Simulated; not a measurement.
# Se4Na2Nb2, PBE: a self-consistent calculation at fixed positions

Program: an electronic-structure code (development build), plane waves with its own PAW datasets. The cell is a known structure type with other elements put in, at an estimated volume. It was generated, and needn't be a real material.

## Input

Lengths are in Å, energies in eV and positions fractional. Keys for the starting density, mixing and convergence are left out.

```yaml
crystal:
  lattice:
    - [1.654192, 2.86514, 0.0]
    - [-1.654192, 2.86514, 0.0]
    - [0.0, 0.0, 16.042449]
  atoms:
    - { symbol: Se, position: [0.3333, 0.3334, 0.153] }
    - { symbol: Se, position: [0.6666, 0.6667, 0.653] }
    - { symbol: Se, position: [0.3333, 0.3334, 0.347] }
    - { symbol: Se, position: [0.6667, 0.6667, 0.847] }
    - { symbol: Na, position: [0.0, 0.0, 0.0] }
    - { symbol: Na, position: [0.0, 0.0, 0.5] }
    - { symbol: Nb, position: [0.0, 0.0, 0.25] }
    - { symbol: Nb, position: [0.0, 0.0, 0.75] }
kpoints:
  mp_grid: { grid: [6, 6, 2], shift: [0.0, 0.0, 0.0] }
magnetization:
  spin_polarized: false
scf:
  occupations: { method: gaussian, width: 0.0568 }
  lower_state_search: "off"
hamiltonian:
  pseudopotentials: { kind: paw }
  xc: pbe
basis:
  ecutwfc: 420
```

## Result

- Free energy: -33959.7370 eV per cell, -4244.9671 eV per atom (its zero depends on the PAW datasets)
- Energy extrapolated to zero smearing: -33959.7358 eV per cell
- Valence electrons: 108
- k-points at the start of the run: 26
- Spin: not polarised

Electrons near each atom are the smooth valence density's integral over a sphere (radii in Å: Se 1.40, Na 1.40, Nb 1.40). The spheres may overlap, only waves up to 11 Å⁻¹ are summed, and the values aren't ionic charges.

| Atom | Electrons |
|---|---|
| Se 1 | 15.44 |
| Se 2 | 15.44 |
| Se 3 | 15.44 |
| Se 4 | 15.44 |
| Na 5 | 8.27 |
| Na 6 | 8.27 |
| Nb 7 | 11.87 |
| Nb 8 | 11.87 |

Long-wave Fourier components of the smooth valence density, as its integral over the cell times exp(-iG·r), in electrons:

| h k l | d, Å | Re | Im |
|---|---|---|---|
| 0 0 2 | 8.021 | -27.4 | 0.00 |
| 0 0 4 | 4.011 | -6.65 | 0.00 |
| 0 1 0 | 2.865 | 4.84 | 0.01 |
| 1 0 0 | 2.865 | 4.84 | 0.00 |
| 1 1 0 | 2.865 | 4.84 | 0.00 |
| 0 1 1 | 2.821 | -29.7 | 0.01 |
| 0 1 -1 | 2.821 | 29.7 | -0.01 |
| 1 0 1 | 2.821 | -29.7 | 0.00 |
| 1 0 -1 | 2.821 | 29.7 | 0.01 |
| 1 1 1 | 2.821 | 29.7 | 0.00 |
| 1 1 -1 | 2.821 | -29.7 | 0.01 |
| 0 1 2 | 2.698 | 7.67 | 0.00 |
| 0 1 -2 | 2.698 | 7.67 | 0.00 |
| 1 0 2 | 2.698 | 7.67 | 0.01 |

This state isn't known to be the ground state.
